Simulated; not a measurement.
# Y4Pd12, PBE: a self-consistent calculation at fixed positions

Program: an electronic-structure code (development build), plane waves with its own PAW datasets. The cell is a slab in vacuum. It was generated, and needn't be a real material.

## Input

Lengths are in Å, energies in eV and positions fractional. Keys for the starting density, mixing and convergence are left out.

```yaml
crystal:
  lattice:
    - [4.113669, 0.0, 0.0]
    - [-0.235715, -3.970508, 0.0]
    - [0.0, 0.0, 24.449244]
  atoms:
    - { symbol: "Y", position: [0.036744, 0.012582, 0.121123] }
    - { symbol: "Y", position: [0.025939, 0.049174, 0.295992] }
    - { symbol: "Y", position: [0.103246, 0.126193, 0.459921] }
    - { symbol: "Y", position: [0.09227, 0.162925, 0.627914] }
    - { symbol: Pd, position: [0.974218, 0.43927, 0.045304] }
    - { symbol: Pd, position: [0.081044, 0.564197, 0.207692] }
    - { symbol: Pd, position: [0.050685, 0.527934, 0.374135] }
    - { symbol: Pd, position: [0.997306, 0.670717, 0.553149] }
    - { symbol: Pd, position: [0.536362, 0.527865, 0.129367] }
    - { symbol: Pd, position: [0.594864, 0.554443, 0.2938] }
    - { symbol: Pd, position: [0.607954, 0.62398, 0.451025] }
    - { symbol: Pd, position: [0.595261, 0.664849, 0.613017] }
    - { symbol: Pd, position: [0.541899, 0.086475, 0.033226] }
    - { symbol: Pd, position: [0.520982, 0.958757, 0.200309] }
    - { symbol: Pd, position: [0.571189, 0.073078, 0.364032] }
    - { symbol: Pd, position: [0.647858, 0.044336, 0.547325] }
kpoints:
  mp_grid: { grid: [5, 5, 1], shift: [0.5, 0.5, 0.0] }
magnetization:
  spin_polarized: false
scf:
  occupations: { method: fermi_dirac }
  lower_state_search: "off"
hamiltonian:
  pseudopotentials: { kind: paw }
  xc: pbe
basis:
  ecutwfc: 420
```

## Result

- Free energy: -99070.3811 eV per cell, -6191.8988 eV per atom (its zero depends on the PAW datasets)
- Energy extrapolated to zero smearing: -99070.2397 eV per cell
- Valence electrons: 260
- k-points at the start of the run: 13
- Spin: not polarised

Electrons near each atom are the smooth valence density's integral over a sphere (radii in Å: Y 1.40, Pd 1.40). The spheres may overlap, only waves up to 11 Å⁻¹ are summed, and the values aren't ionic charges.

| Atom | Electrons |
|---|---|
| Y 1 | 9.18 |
| Y 2 | 9.26 |
| Y 3 | 9.03 |
| Y 4 | 9.04 |
| Pd 5 | 17.51 |
| Pd 6 | 17.51 |
| Pd 7 | 17.51 |
| Pd 8 | 18.09 |
| Pd 9 | 17.50 |
| Pd 10 | 17.51 |
| Pd 11 | 17.37 |
| Pd 12 | 17.94 |
| Pd 13 | 17.35 |
| Pd 14 | 17.58 |
| Pd 15 | 17.55 |
| Pd 16 | 18.05 |

Long-wave Fourier components of the smooth valence density, as its integral over the cell times exp(-iG·r), in electrons:

| h k l | d, Å | Re | Im |
|---|---|---|---|
| 0 0 1 | 24.449 | -49.9 | -94.8 |
| 0 0 2 | 12.225 | 28.7 | -47.0 |
| 0 0 3 | 8.150 | 5.14 | 5.76 |
| 0 0 4 | 6.112 | -19.6 | -35.7 |
| 0 0 5 | 4.890 | 34.7 | 1.23 |
| 1 0 0 | 4.106 | -17.9 | 31.4 |
| 0 0 6 | 4.075 | -1.16 | -26.2 |
| 1 0 1 | 4.050 | 0.70 | -5.09 |
| 1 0 -1 | 4.050 | -2.31 | -26.6 |
| 0 1 0 | 3.970 | -16.9 | 16.8 |
| 0 1 1 | 3.919 | 1.67 | -9.98 |
| 0 1 -1 | 3.919 | -1.89 | -37.8 |
| 1 0 2 | 3.893 | 9.00 | 20.2 |
| 1 0 -2 | 3.893 | 0.69 | 13.4 |

This state isn't known to be the ground state.
